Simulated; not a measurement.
# Be8, PBE: a self-consistent calculation at fixed positions

Program: an electronic-structure code (development build), plane waves with its own PAW datasets. The cell is strained, with displaced atoms. It was generated, and needn't be a real material.

## Input

Lengths are in Å, energies in eV and positions fractional. Keys for the starting density, mixing and convergence are left out.

```yaml
crystal:
  lattice:
    - [2.308816, -0.01265, -3.563225]
    - [-2.323638, 3.951721, 0.00452]
    - [2.398776, 0.047473, 3.6206]
  atoms:
    - { symbol: Be, position: [0.057867, 0.33398, 0.232785] }
    - { symbol: Be, position: [0.062348, 0.932311, 0.332085] }
    - { symbol: Be, position: [0.607638, 0.468036, 0.891311] }
    - { symbol: Be, position: [0.604051, 0.862287, 0.792868] }
    - { symbol: Be, position: [0.405008, 0.123068, 0.209931] }
    - { symbol: Be, position: [0.445847, 0.608924, 0.204941] }
    - { symbol: Be, position: [0.985133, 0.088656, 0.69401] }
    - { symbol: Be, position: [0.889983, 0.612173, 0.637152] }
kpoints:
  mp_grid: { grid: [5, 5, 5], shift: [0.5, 0.0, 0.5] }
magnetization:
  spin_polarized: false
scf:
  occupations: { method: fermi_dirac }
  lower_state_search: "off"
hamiltonian:
  pseudopotentials: { kind: paw }
  xc: pbe
basis:
  ecutwfc: 420
```

## Result

- Free energy: -737.3353 eV per cell, -92.1669 eV per atom (its zero depends on the PAW datasets)
- Energy extrapolated to zero smearing: -737.3173 eV per cell
- Valence electrons: 16
- k-points at the start of the run: 63
- Spin: not polarised

Electrons near each atom are the smooth valence density's integral over a sphere (radii in Å: Be 1.31). The spheres may overlap, only waves up to 11 Å⁻¹ are summed, and the values aren't ionic charges.

| Atom | Electrons |
|---|---|
| Be 1 | 2.44 |
| Be 2 | 2.55 |
| Be 3 | 2.34 |
| Be 4 | 2.35 |
| Be 5 | 2.30 |
| Be 6 | 2.52 |
| Be 7 | 2.51 |
| Be 8 | 2.28 |

Long-wave Fourier components of the smooth valence density, as its integral over the cell times exp(-iG·r), in electrons:

| h k l | d, Å | Re | Im |
|---|---|---|---|
| 0 1 0 | 3.968 | 0.14 | 0.17 |
| 1 0 -1 | 3.591 | 0.64 | -0.10 |
| 0 0 1 | 3.590 | 0.17 | -0.50 |
| 0 1 -1 | 3.528 | 0.21 | -0.46 |
| 1 0 0 | 3.499 | 0.29 | 0.30 |
| 1 -1 0 | 3.490 | 2.02 | 0.03 |
| 1 -1 -1 | 2.685 | 0.06 | 0.24 |
| 1 1 -1 | 2.641 | 0.04 | 0.00 |
| 1 -1 1 | 2.353 | -0.02 | 0.25 |
| 0 1 1 | 2.226 | -0.56 | -0.04 |
| 1 1 0 | 2.191 | 0.03 | -0.38 |
| 1 -2 0 | 2.185 | 0.05 | -0.10 |
| 0 2 -1 | 2.182 | -0.01 | -0.02 |
| 1 0 -2 | 2.091 | 0.02 | 0.25 |

This state isn't known to be the ground state.
